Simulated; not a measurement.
# EuCd, ωPBEh: a self-consistent calculation at fixed positions

Program: an electronic-structure code (development build), plane waves with its own PAW datasets. The cell is a known structure type with other elements put in, at an estimated volume. It was generated, and needn't be a real material.

## Input

Lengths are in Å, energies in eV and positions fractional. Keys for the starting density, mixing and convergence are left out.

```yaml
crystal:
  lattice:
    - [0.0, 3.1078, 3.1078]
    - [3.1078, 0.0, 3.1078]
    - [3.1078, 3.1078, 0.0]
  atoms:
    - { symbol: Eu, position: [0.0, 0.0, 0.0] }
    - { symbol: Cd, position: [0.5, 0.5, 0.5] }
kpoints:
  mp_grid: { grid: [3, 3, 3], shift: [0, 0, 0] }
magnetization:
  spin_polarized: false
scf:
  occupations: { method: fermi_dirac }
hamiltonian:
  pseudopotentials: { kind: paw }
  xc: wpbeh
basis:
  ecutwfc: 420
```

## Result

The hybrid ran on the mesh above. Its free energy and density were then corrected to a 5×5×5 mesh, by adding the change that a PBE run showed between the two meshes.

- Free energy: -17009.5631 eV per cell, -8504.7816 eV per atom (its zero depends on the PAW datasets)
- Valence electrons: 37
- Spin: not polarised

Electrons near each atom are the smooth valence density's integral over a sphere (radii in Å: Eu 1.40, Cd 1.40). The spheres may overlap, only waves up to 11 Å⁻¹ are summed, and the values aren't ionic charges.

| Atom | Electrons |
|---|---|
| Eu 1 | 14.53 |
| Cd 2 | 18.89 |

Long-wave Fourier components of the smooth valence density, as its integral over the cell times exp(-iG·r), in electrons:

| h k l | d, Å | Re | Im |
|---|---|---|---|
| 0 1 0 | 3.589 | -4.08 | 0.00 |
| 1 0 0 | 3.589 | -4.08 | 0.00 |
| 0 0 1 | 3.589 | -4.08 | 0.00 |
| 1 1 1 | 3.589 | -4.08 | 0.00 |
| 0 1 1 | 3.108 | 23.4 | 0.00 |
| 1 0 1 | 3.108 | 23.4 | 0.00 |
| 1 1 0 | 3.108 | 23.4 | 0.00 |
| 1 -1 0 | 2.197 | 17.1 | 0.00 |
| 0 1 -1 | 2.197 | 17.1 | 0.00 |
| 1 0 -1 | 2.197 | 17.1 | 0.00 |
| 1 1 2 | 2.197 | 17.1 | 0.00 |
| 1 2 1 | 2.197 | 17.1 | 0.00 |
| 2 1 1 | 2.197 | 17.1 | 0.00 |
| 1 -1 1 | 1.874 | -3.20 | 0.00 |

A later search on this cell and these settings reached a state 46 meV per atom lower, so the state above isn't the ground state.
